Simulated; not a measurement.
# Co2P2Br7, a composed functional: a self-consistent calculation at fixed positions

Program: an electronic-structure code (development build), plane waves with its own PAW datasets. The cell is a known structure type with other elements put in, then strained and with its atoms displaced. It was generated, and needn't be a real material.

## Input

Lengths are in Å, energies in eV and positions fractional. Keys for the starting density, mixing and convergence are left out.

```yaml
crystal:
  lattice:
    - [-6.06637, 0.006624, -0.04153]
    - [-0.934405, -5.744618, 4.407442]
    - [-0.946888, 5.668859, 4.30498]
  atoms:
    - { symbol: Co, position: [0.531558, 0.314036, 0.725636] }
    - { symbol: Co, position: [0.523101, 0.68751, 0.303016] }
    - { symbol: P, position: [0.102908, 0.237934, 0.189219] }
    - { symbol: P, position: [0.924754, 0.803369, 0.786052] }
    - { symbol: Br, position: [0.79359, 0.35933, 0.34429] }
    - { symbol: Br, position: [0.235352, 0.633415, 0.664011] }
    - { symbol: Br, position: [0.303654, 0.081838, 0.378386] }
    - { symbol: Br, position: [0.727639, 0.624855, 0.91913] }
    - { symbol: Br, position: [0.684358, 0.928629, 0.669722] }
    - { symbol: Br, position: [0.290704, 0.381459, 0.09111] }
    - { symbol: Br, position: [0.005851, 0.004644, 0.989803] }
kpoints:
  mp_grid: { grid: [3, 3, 3], shift: [0.0, 0.0, 0.5] }
magnetization:
  spin_polarized: false
scf:
  occupations: { method: fermi_dirac }
  lower_state_search: "off"
hamiltonian:
  pseudopotentials: { kind: paw }
  xc: { exchange: r2scan, correlation: pbesol }
basis:
  ecutwfc: 500
```

## Result

- Free energy: -31373.6970 eV per cell, -2852.1543 eV per atom (its zero depends on the PAW datasets)
- Energy extrapolated to zero smearing: -31373.4830 eV per cell
- Valence electrons: 93
- k-points at the start of the run: 14
- Spin: not polarised

Electrons near each atom are the smooth valence density's integral over a sphere (radii in Å: Co 1.39, P 1.39, Br 1.40). The spheres may overlap, only waves up to 11 Å⁻¹ are summed, and the values aren't ionic charges.

| Atom | Electrons |
|---|---|
| Co 1 | 16.00 |
| Co 2 | 15.94 |
| P 3 | 6.09 |
| P 4 | 6.03 |
| Br 5 | 6.37 |
| Br 6 | 6.32 |
| Br 7 | 6.15 |
| Br 8 | 6.25 |
| Br 9 | 6.41 |
| Br 10 | 6.62 |
| Br 11 | 6.80 |

Long-wave Fourier components of the smooth valence density, as its integral over the cell times exp(-iG·r), in electrons:

| h k l | d, Å | Re | Im |
|---|---|---|---|
| 0 1 0 | 6.991 | -10.5 | -0.69 |
| 0 0 1 | 6.872 | -2.77 | 2.18 |
| 1 0 0 | 5.938 | -23.0 | 4.28 |
| 0 1 -1 | 5.706 | -6.18 | -3.64 |
| 1 1 0 | 4.933 | 8.22 | -2.17 |
| 1 0 1 | 4.911 | 4.99 | -1.04 |
| 0 1 1 | 4.362 | 8.38 | -0.40 |
| 1 -1 0 | 4.206 | 19.2 | -1.00 |
| 1 0 -1 | 4.167 | 19.2 | 0.38 |
| 1 -1 1 | 4.127 | 33.3 | -5.12 |
| 1 1 -1 | 4.103 | 34.3 | -2.34 |
| 1 1 1 | 3.918 | -36.6 | 8.86 |
| 0 2 -1 | 3.510 | 20.6 | 1.12 |
| 0 2 0 | 3.496 | -16.0 | 0.58 |

This state isn't known to be the ground state.
